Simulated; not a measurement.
# Li4Ge2Er, r2SCAN: a self-consistent calculation at fixed positions

Program: an electronic-structure code (development build), plane waves with its own PAW datasets. The cell is a known structure type with other elements put in, at an estimated volume. It was generated, and needn't be a real material.

## Input

Lengths are in Å, energies in eV and positions fractional. Keys for the starting density, mixing and convergence are left out.

```yaml
crystal:
  lattice:
    - [4.951646, 0.0, 0.0]
    - [-2.475823, 4.288252, 0.0]
    - [-2.475823, 1.429417, 6.356585]
  atoms:
    - { symbol: Li, position: [0.787, 0.213, 0.361] }
    - { symbol: Li, position: [0.213, 0.787, 0.639] }
    - { symbol: Li, position: [0.927, 0.073, 0.781] }
    - { symbol: Li, position: [0.073, 0.927, 0.219] }
    - { symbol: Ge, position: [0.635, 0.365, 0.905] }
    - { symbol: Ge, position: [0.365, 0.635, 0.095] }
    - { symbol: Er, position: [0.5, 0.5, 0.5] }
kpoints:
  mp_grid: { grid: [4, 4, 3], shift: [0.0, 0.0, 0.5] }
magnetization:
  spin_polarized: false
scf:
  occupations: { method: fermi_dirac, width: 0.0195 }
hamiltonian:
  pseudopotentials: { kind: paw }
  xc: r2scan
basis:
  ecutwfc: 500
```

## Result

- Free energy: -21522.0538 eV per cell, -3074.5791 eV per atom (its zero depends on the PAW datasets)
- Energy extrapolated to zero smearing: -21522.0333 eV per cell
- Valence electrons: 62
- k-points at the start of the run: 26 (the crystal's symmetry wasn't imposed)
- Spin: not polarised

Electrons near each atom are the smooth valence density's integral over a sphere (radii in Å: Li 1.40, Ge 1.40, Er 1.40). The spheres may overlap, only waves up to 11 Å⁻¹ are summed, and the values aren't ionic charges.

| Atom | Electrons |
|---|---|
| Li 1 | 2.65 |
| Li 2 | 2.65 |
| Li 3 | 2.55 |
| Li 4 | 2.55 |
| Ge 5 | 12.80 |
| Ge 6 | 12.80 |
| Er 7 | 20.19 |

Long-wave Fourier components of the smooth valence density, as its integral over the cell times exp(-iG·r), in electrons:

| h k l | d, Å | Re | Im |
|---|---|---|---|
| 0 0 1 | 6.357 | -1.00 | 0.00 |
| 0 1 0 | 4.184 | -27.4 | 0.00 |
| 1 0 0 | 4.184 | -27.4 | 0.00 |
| 1 -1 -1 | 4.184 | -27.4 | 0.00 |
| 0 1 1 | 3.911 | 12.7 | 0.00 |
| 1 0 -1 | 3.911 | 12.7 | 0.00 |
| 1 -1 0 | 3.911 | 12.8 | 0.00 |
| 0 1 -1 | 3.188 | -3.15 | 0.00 |
| 1 0 1 | 3.188 | -3.15 | 0.00 |
| 1 -1 -2 | 3.188 | -3.15 | 0.00 |
| 0 0 2 | 3.178 | 18.0 | 0.00 |
| 0 1 2 | 2.850 | -4.64 | 0.00 |
| 1 0 -2 | 2.850 | -4.64 | 0.00 |
| 1 -1 1 | 2.850 | -4.64 | 0.00 |

This state isn't known to be the ground state.
